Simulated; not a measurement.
# Ga2B2Sr, PBE: a self-consistent calculation at fixed positions

Program: an electronic-structure code (development build), plane waves with its own PAW datasets. The cell is a known structure type with other elements put in, at an estimated volume. It was generated, and needn't be a real material.

## Input

Lengths are in Å, energies in eV and positions fractional. Keys for the starting density, mixing and convergence are left out.

```yaml
crystal:
  lattice:
    - [2.197642, 3.806425, 0.0]
    - [-2.197642, 3.806425, 0.0]
    - [0.0, 0.0, 4.701229]
  atoms:
    - { symbol: Ga, position: [0.3333, 0.3334, 0.4656] }
    - { symbol: Ga, position: [0.6667, 0.6666, 0.5344] }
    - { symbol: B, position: [0.3333, 0.3334, 0.1067] }
    - { symbol: B, position: [0.6667, 0.6666, 0.8933] }
    - { symbol: Sr, position: [0.0, 0.0, 0.0] }
kpoints:
  mp_grid: { grid: [5, 5, 4], shift: [0.0, 0.0, 0.5] }
magnetization:
  spin_polarized: false
scf:
  occupations: { method: fermi_dirac, width: 0.0783 }
  lower_state_search: "off"
hamiltonian:
  pseudopotentials: { kind: paw }
  xc: pbe
basis:
  ecutwfc: 420
```

## Result

- Free energy: -11414.7463 eV per cell, -2282.9493 eV per atom (its zero depends on the PAW datasets)
- Energy extrapolated to zero smearing: -11414.7196 eV per cell
- Valence electrons: 42
- k-points at the start of the run: 30
- Spin: not polarised

Electrons near each atom are the smooth valence density's integral over a sphere (radii in Å: Ga 1.40, B 1.15, Sr 1.40). The spheres may overlap, only waves up to 11 Å⁻¹ are summed, and the values aren't ionic charges.

| Atom | Electrons |
|---|---|
| Ga 1 | 12.65 |
| Ga 2 | 12.65 |
| B 3 | 2.88 |
| B 4 | 2.88 |
| Sr 5 | 8.33 |

Long-wave Fourier components of the smooth valence density, as its integral over the cell times exp(-iG·r), in electrons:

| h k l | d, Å | Re | Im |
|---|---|---|---|
| 0 0 1 | 4.701 | -10.9 | 0.00 |
| 0 1 0 | 3.806 | -6.17 | 0.00 |
| 1 1 0 | 3.806 | -6.15 | 0.00 |
| 1 0 0 | 3.806 | -6.15 | 0.00 |
| 0 1 1 | 2.958 | 7.42 | 0.00 |
| 0 1 -1 | 2.958 | 17.2 | 0.00 |
| 1 0 1 | 2.958 | 7.41 | 0.00 |
| 1 0 -1 | 2.958 | 17.2 | 0.00 |
| 1 1 1 | 2.958 | 17.2 | 0.00 |
| 1 1 -1 | 2.958 | 7.41 | 0.00 |
| 0 0 2 | 2.351 | 17.5 | 0.00 |
| 1 2 0 | 2.198 | 19.0 | 0.00 |
| 1 -1 0 | 2.198 | 19.0 | 0.00 |
| 2 1 0 | 2.198 | 19.0 | 0.00 |

This state isn't known to be the ground state.
